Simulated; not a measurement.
# K4Zr2, a composed functional: a self-consistent calculation at fixed positions

Program: an electronic-structure code (development build), plane waves with its own PAW datasets. The cell is strained, with displaced atoms. It was generated, and needn't be a real material.

## Input

Lengths are in Å, energies in eV and positions fractional. Keys for the starting density, mixing and convergence are left out.

```yaml
crystal:
  lattice:
    - [3.39151, 5.647397, 0.154288]
    - [3.372215, -5.636245, -0.153233]
    - [-0.001113, -0.187421, -7.263539]
  atoms:
    - { symbol: K, position: [0.718553, 0.391882, 0.778707] }
    - { symbol: K, position: [0.321422, 0.619705, 0.265627] }
    - { symbol: Zr, position: [0.317653, 0.714409, 0.764534] }
    - { symbol: Zr, position: [0.671251, 0.396803, 0.230684] }
    - { symbol: K, position: [0.976704, 0.000771, 0.00813] }
    - { symbol: K, position: [0.053551, 0.035697, 0.465926] }
kpoints:
  mp_grid: { grid: [2, 2, 2], shift: [0, 0, 0] }
magnetization:
  spin_polarized: false
scf:
  occupations: { method: fermi_dirac }
hamiltonian:
  pseudopotentials: { kind: paw }
  xc:
    exchange: pbe
    correlation: pbe
    exx: { coeff: 0.108, omega: 0.244 }
basis:
  ecutwfc: 420
```

## Result

The hybrid ran on the mesh above. Its free energy and density were then corrected to a 3×3×3 mesh, by adding the change that a PBE run showed between the two meshes.

- Free energy: -14512.7910 eV per cell, -2418.7985 eV per atom (its zero depends on the PAW datasets)
- Valence electrons: 60
- k-points at the start of the run: 8
- Spin: not polarised

Electrons near each atom are the smooth valence density's integral over a sphere (radii in Å: K 1.40, Zr 1.40). The spheres may overlap, only waves up to 11 Å⁻¹ are summed, and the values aren't ionic charges.

| Atom | Electrons |
|---|---|
| K 1 | 7.87 |
| K 2 | 7.87 |
| Zr 3 | 9.72 |
| Zr 4 | 9.75 |
| K 5 | 7.84 |
| K 6 | 7.84 |

Long-wave Fourier components of the smooth valence density, as its integral over the cell times exp(-iG·r), in electrons:

| h k l | d, Å | Re | Im |
|---|---|---|---|
| 0 0 1 | 7.256 | 3.06 | -2.13 |
| 1 0 0 | 5.808 | 1.04 | -1.05 |
| 0 1 0 | 5.791 | -6.43 | 2.32 |
| 1 -1 0 | 5.636 | -0.13 | -2.90 |
| 1 0 -1 | 4.596 | -2.49 | 4.60 |
| 0 1 1 | 4.587 | -5.96 | 3.16 |
| 1 -1 -1 | 4.570 | 0.23 | 7.65 |
| 1 0 1 | 4.475 | 1.74 | 5.42 |
| 0 1 -1 | 4.468 | 3.56 | -2.40 |
| 1 -1 1 | 4.341 | -2.06 | -8.35 |
| 0 0 2 | 3.628 | -13.4 | 4.52 |
| 1 1 0 | 3.382 | 31.8 | -7.68 |
| 2 -1 0 | 3.289 | 32.0 | 2.13 |
| 1 -2 0 | 3.280 | 29.8 | 9.49 |

This state isn't known to be the ground state.
